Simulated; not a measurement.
# ZnWSb6Sr2, PBE: a self-consistent calculation at fixed positions

Program: an electronic-structure code (development build), plane waves with its own PAW datasets. The cell is a known structure type with other elements put in, at an estimated volume. It was generated, and needn't be a real material.

## Input

Lengths are in Å, energies in eV and positions fractional. Keys for the starting density, mixing and convergence are left out.

```yaml
crystal:
  lattice:
    - [0.0, 5.006978, 5.006978]
    - [5.006978, 0.0, 5.006978]
    - [5.006978, 5.006978, 0.0]
  atoms:
    - { symbol: Zn, position: [0.5, 0.5, 0.5] }
    - { symbol: W, position: [0.0, 0.0, 0.0] }
    - { symbol: Sb, position: [0.725, 0.275, 0.275] }
    - { symbol: Sb, position: [0.275, 0.725, 0.275] }
    - { symbol: Sb, position: [0.275, 0.725, 0.725] }
    - { symbol: Sb, position: [0.725, 0.275, 0.725] }
    - { symbol: Sb, position: [0.275, 0.275, 0.725] }
    - { symbol: Sb, position: [0.725, 0.725, 0.275] }
    - { symbol: Sr, position: [0.25, 0.25, 0.25] }
    - { symbol: Sr, position: [0.75, 0.75, 0.75] }
kpoints:
  mp_grid: { grid: [3, 3, 3], shift: [0.0, 0.0, 0.0] }
magnetization:
  spin_polarized: false
scf:
  occupations: { method: fermi_dirac }
  lower_state_search: "off"
hamiltonian:
  pseudopotentials: { kind: paw }
  xc: pbe
basis:
  ecutwfc: 420
```

## Result

- Free energy: -59692.4782 eV per cell, -5969.2478 eV per atom (its zero depends on the PAW datasets)
- Energy extrapolated to zero smearing: -59692.4058 eV per cell
- Valence electrons: 136
- k-points at the start of the run: 4
- Spin: not polarised

Electrons near each atom are the smooth valence density's integral over a sphere (radii in Å: Zn 1.40, W 1.40, Sb 1.40, Sr 1.40). The spheres may overlap, only waves up to 11 Å⁻¹ are summed, and the values aren't ionic charges.

| Atom | Electrons |
|---|---|
| Zn 1 | 13.17 |
| W 2 | 12.35 |
| Sb 3 | 13.35 |
| Sb 4 | 13.35 |
| Sb 5 | 13.35 |
| Sb 6 | 13.35 |
| Sb 7 | 13.35 |
| Sb 8 | 13.35 |
| Sr 9 | 8.03 |
| Sr 10 | 8.03 |

Long-wave Fourier components of the smooth valence density, as its integral over the cell times exp(-iG·r), in electrons:

| h k l | d, Å | Re | Im |
|---|---|---|---|
| 0 0 1 | 5.782 | -11.0 | 0.00 |
| 0 1 0 | 5.782 | -11.0 | 0.00 |
| 1 0 0 | 5.782 | -11.0 | 0.00 |
| 1 1 1 | 5.782 | -11.0 | 0.00 |
| 0 1 1 | 5.007 | 32.4 | 0.00 |
| 1 0 1 | 5.007 | 32.4 | 0.00 |
| 1 1 0 | 5.007 | 32.4 | 0.00 |
| 0 1 -1 | 3.541 | 10.5 | 0.00 |
| 1 0 -1 | 3.541 | 10.5 | 0.00 |
| 1 1 2 | 3.541 | 10.5 | 0.00 |
| 1 2 1 | 3.541 | 10.5 | 0.00 |
| 1 -1 0 | 3.541 | 10.5 | 0.00 |
| 2 1 1 | 3.541 | 10.5 | 0.00 |
| 0 1 2 | 3.019 | 1.38 | 0.00 |

This state isn't known to be the ground state.
